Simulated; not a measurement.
# Co2Fe4O8, PBE +U: a self-consistent calculation at fixed positions

Program: an electronic-structure code (development build), plane waves with its own PAW datasets. The cell is a known structure type with other elements put in, at an estimated volume. It was generated, and needn't be a real material.

## Input

Lengths are in Å, energies in eV and positions fractional. Keys for the starting density, mixing and convergence are left out.

```yaml
crystal:
  lattice:
    - [0.0, 4.15331057, 4.15331057]
    - [4.15331057, 0.0, 4.15331057]
    - [4.15331057, 4.15331057, 0.0]
  atoms:
    - { symbol: Co, position: [0.0, 0.0, 0.0], spin: 3.0 }
    - { symbol: Co, position: [0.25, 0.25, 0.25], spin: 3.0 }
    - { symbol: Fe, position: [0.625, 0.625, 0.625], spin: 4.0 }
    - { symbol: Fe, position: [0.125, 0.625, 0.625], spin: -4.0 }
    - { symbol: Fe, position: [0.625, 0.625, 0.125], spin: -4.0 }
    - { symbol: Fe, position: [0.625, 0.125, 0.625], spin: -4.0 }
    - { symbol: O, position: [0.3883, 0.3883, 0.3883] }
    - { symbol: O, position: [0.4149, 0.8617, 0.8617] }
    - { symbol: O, position: [0.3883, 0.3883, 0.8351] }
    - { symbol: O, position: [0.8617, 0.4149, 0.8617] }
    - { symbol: O, position: [0.8351, 0.3883, 0.3883] }
    - { symbol: O, position: [0.8617, 0.8617, 0.8617] }
    - { symbol: O, position: [0.3883, 0.8351, 0.3883] }
    - { symbol: O, position: [0.8617, 0.8617, 0.4149] }
kpoints:
  mp_grid: { grid: [4, 4, 4], shift: [0.0, 0.0, 0.0] }
magnetization:
  spin_polarized: true
scf:
  occupations: { method: gaussian, width: 0.2267 }
hamiltonian:
  pseudopotentials: { kind: paw }
  xc: pbe
  hubbard:
    projectors: atomic
    sites:
      - { species: Co, l: d, u_eff: 2.19 }
      - { species: Fe, l: d, u_eff: 3.55 }
basis:
  ecutwfc: 420
```

## Result

- Free energy: -32699.6769 eV per cell, -2335.6912 eV per atom (its zero depends on the PAW datasets)
- Energy extrapolated to zero smearing: -32699.6761 eV per cell
- Valence electrons: 146
- k-points at the start of the run: 13
- Spin: collinear
- Total spin moment of the cell: about -4.0 μB

Electrons near each atom are the smooth valence density's integral over a sphere (radii in Å: Co 1.39, Fe 1.40, O 0.95). The spheres may overlap, only waves up to 11 Å⁻¹ are summed, and the values aren't ionic charges. The spin moments are the program's own, from other spheres that don't overlap.

| Atom | Electrons | Spin moment, μB |
|---|---|---|
| Co 1 | 16.58 | 2.34 |
| Co 2 | 16.58 | 2.34 |
| Fe 3 | 16.21 | 3.77 |
| Fe 4 | 16.21 | -3.79 |
| Fe 5 | 16.21 | -3.79 |
| Fe 6 | 16.21 | -3.79 |
| O 7 | 5.78 | -0.23 |
| O 8 | 5.78 | -0.05 |
| O 9 | 5.78 | -0.05 |
| O 10 | 5.78 | -0.05 |
| O 11 | 5.78 | -0.05 |
| O 12 | 5.78 | -0.23 |
| O 13 | 5.78 | -0.05 |
| O 14 | 5.78 | -0.05 |

Long-wave Fourier components of the smooth valence density, as its integral over the cell times exp(-iG·r), in electrons:

| h k l | d, Å | Re | Im |
|---|---|---|---|
| 0 0 1 | 4.796 | -8.24 | 8.24 |
| 0 1 0 | 4.796 | -8.24 | 8.24 |
| 1 0 0 | 4.796 | -8.24 | 8.24 |
| 1 1 1 | 4.796 | -8.24 | -8.24 |
| 0 1 -1 | 2.937 | 25.6 | 0.00 |
| 1 0 -1 | 2.937 | 25.6 | 0.00 |
| 1 1 2 | 2.937 | 25.6 | 0.00 |
| 1 -1 0 | 2.937 | 25.6 | 0.00 |
| 1 2 1 | 2.937 | 25.6 | 0.00 |
| 2 1 1 | 2.937 | 25.6 | 0.00 |
| 0 1 2 | 2.505 | 24.5 | 24.5 |
| 0 2 1 | 2.505 | 24.5 | 24.5 |
| 1 0 2 | 2.505 | 24.5 | 24.5 |
| 1 1 -1 | 2.505 | 24.5 | -24.5 |

This state isn't known to be the ground state.
